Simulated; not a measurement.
# Ag6Re2S6, a composed functional: a self-consistent calculation at fixed positions

Program: an electronic-structure code (development build), plane waves with its own PAW datasets. The cell is a slab in vacuum. It was generated, and needn't be a real material.

## Input

Lengths are in Å, energies in eV and positions fractional. Keys for the starting density, mixing and convergence are left out.

```yaml
crystal:
  lattice:
    - [5.528969, 0.0, 0.0]
    - [-1.509465, 5.3318, 0.0]
    - [0.0, 0.0, 17.586369]
  atoms:
    - { symbol: Ag, position: [0.876056, 0.871554, 0.101265] }
    - { symbol: Ag, position: [0.488449, 0.457877, 0.404756] }
    - { symbol: Ag, position: [0.322321, 0.690792, 0.20887] }
    - { symbol: Ag, position: [0.988517, 0.300744, 0.489065] }
    - { symbol: Ag, position: [0.731892, 0.337045, 0.210196] }
    - { symbol: Ag, position: [0.370483, 0.005872, 0.501526] }
    - { symbol: Re, position: [0.400107, 0.377292, 0.051286] }
    - { symbol: Re, position: [0.059802, 0.99951, 0.341553] }
    - { symbol: S, position: [0.12119, 0.116954, 0.224963] }
    - { symbol: S, position: [0.750562, 0.743562, 0.527754] }
    - { symbol: S, position: [0.987242, 0.366966, 0.055867] }
    - { symbol: S, position: [0.65932, 0.002181, 0.340862] }
    - { symbol: S, position: [0.401127, 0.982733, 0.050015] }
    - { symbol: S, position: [0.013863, 0.604646, 0.347475] }
kpoints:
  mp_grid: { grid: [4, 4, 1], shift: [0.5, 0.0, 0.0] }
magnetization:
  spin_polarized: false
scf:
  occupations: { method: fermi_dirac, width: 0.029 }
  lower_state_search: "off"
hamiltonian:
  pseudopotentials: { kind: paw }
  xc: { exchange: b88, correlation: pbe }
basis:
  ecutwfc: 420
```

## Result

- Free energy: -72889.2528 eV per cell, -5206.3752 eV per atom (its zero depends on the PAW datasets)
- Energy extrapolated to zero smearing: -72889.2336 eV per cell
- Valence electrons: 180
- k-points at the start of the run: 8
- Spin: not polarised

Electrons near each atom are the smooth valence density's integral over a sphere (radii in Å: Ag 1.40, Re 1.40, S 1.32). The spheres may overlap, only waves up to 11 Å⁻¹ are summed, and the values aren't ionic charges.

| Atom | Electrons |
|---|---|
| Ag 1 | 17.84 |
| Ag 2 | 17.83 |
| Ag 3 | 17.79 |
| Ag 4 | 17.79 |
| Ag 5 | 17.81 |
| Ag 6 | 17.78 |
| Re 7 | 13.45 |
| Re 8 | 13.92 |
| S 9 | 5.45 |
| S 10 | 4.98 |
| S 11 | 5.24 |
| S 12 | 5.33 |
| S 13 | 5.31 |
| S 14 | 5.43 |

Long-wave Fourier components of the smooth valence density, as its integral over the cell times exp(-iG·r), in electrons:

| h k l | d, Å | Re | Im |
|---|---|---|---|
| 0 0 1 | 17.586 | -22.8 | -94.3 |
| 0 0 2 | 8.793 | 26.0 | -11.7 |
| 0 0 3 | 5.862 | -30.8 | -26.5 |
| 0 1 0 | 5.332 | 1.39 | -14.3 |
| 1 0 0 | 5.320 | -0.93 | -7.61 |
| 0 1 1 | 5.103 | -6.03 | 16.9 |
| 0 1 -1 | 5.103 | -5.00 | 7.49 |
| 1 0 1 | 5.092 | 0.63 | 6.05 |
| 1 0 -1 | 5.092 | 0.04 | 9.47 |
| 0 1 2 | 4.559 | 16.3 | -21.3 |
| 0 1 -2 | 4.559 | -2.17 | -12.6 |
| 1 0 2 | 4.552 | 3.46 | -12.2 |
| 1 0 -2 | 4.552 | -12.6 | -5.49 |
| 1 -1 0 | 4.415 | 9.30 | -2.81 |

This state isn't known to be the ground state.
